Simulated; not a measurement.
# O3PbTi, r2SCAN50: a self-consistent calculation at fixed positions

Program: an electronic-structure code (development build), plane waves with its own PAW datasets. The cell is strained, with displaced atoms. It was generated, and needn't be a real material.

## Input

Lengths are in Å, energies in eV and positions fractional. Keys for the starting density, mixing and convergence are left out.

```yaml
crystal:
  lattice:
    - [3.96012431, -0.04317332, -0.00431727]
    - [-0.04317332, 3.93142368, 0.00757196]
    - [-0.00457262, 0.00801981, 4.13819534]
  atoms:
    - { symbol: O, position: [0.47636738, 0.00098945, 0.58477947] }
    - { symbol: O, position: [0.99355803, 0.46744527, 0.62926368] }
    - { symbol: O, position: [0.48937906, 0.46583731, 0.16852245] }
    - { symbol: Pb, position: [0.97820006, 0.00809354, 0.00209905] }
    - { symbol: Ti, position: [0.47716456, 0.49509428, 0.53215813], spin: 1.0 }
kpoints:
  mp_grid: { grid: [3, 3, 3], shift: [0, 0, 0] }
magnetization:
  spin_polarized: true
scf:
  occupations: { method: fermi_dirac, width: 0.0605 }
hamiltonian:
  pseudopotentials: { kind: paw }
  xc: r2scan50
basis:
  ecutwfc: 500
```

## Result

The hybrid ran on the mesh above. Its free energy and density were then corrected to a 5×5×4 mesh, by adding the change that an r2SCAN run showed between the two meshes.

- Free energy: -16124.4193 eV per cell, -3224.8839 eV per atom (its zero depends on the PAW datasets)
- Valence electrons: 44
- k-points at the start of the run: 14
- Spin: collinear, with every site's spin moment under 0.01 μB

Electrons near each atom are the smooth valence density's integral over a sphere (radii in Å: O 0.95, Pb 1.40, Ti 1.40). The spheres may overlap, only waves up to 11 Å⁻¹ are summed, and the values aren't ionic charges.

| Atom | Electrons |
|---|---|
| O 1 | 5.80 |
| O 2 | 5.79 |
| O 3 | 6.06 |
| Pb 4 | 11.76 |
| Ti 5 | 12.95 |

Long-wave Fourier components of the smooth valence density, as the integral over the cell of the density times exp(-iG·r), in electrons:

| h k l | d, Å | Re | Im |
|---|---|---|---|
| 0 0 1 | 4.138 | -4.62 | 3.51 |
| 1 0 0 | 3.959 | -4.23 | -0.86 |
| 0 1 0 | 3.931 | -4.06 | -2.90 |
| 1 0 -1 | 2.864 | 12.1 | -1.13 |
| 1 0 1 | 2.858 | 12.4 | 5.59 |
| 0 1 1 | 2.855 | 10.7 | 1.44 |
| 0 1 -1 | 2.845 | 10.9 | -1.29 |
| 1 -1 0 | 2.821 | 9.21 | 1.45 |
| 1 1 0 | 2.760 | 8.99 | 1.31 |
| 1 -1 -1 | 2.335 | 8.15 | 6.98 |
| 1 -1 1 | 2.326 | 6.60 | -6.54 |
| 1 1 1 | 2.297 | 8.86 | -5.44 |
| 1 1 -1 | 2.295 | 5.63 | 7.59 |
| 0 0 2 | 2.069 | 8.71 | -10.9 |

This state isn't known to be the ground state. A hybrid can settle in a wrong state on a partly filled d or f shell, so these values are doubtful.
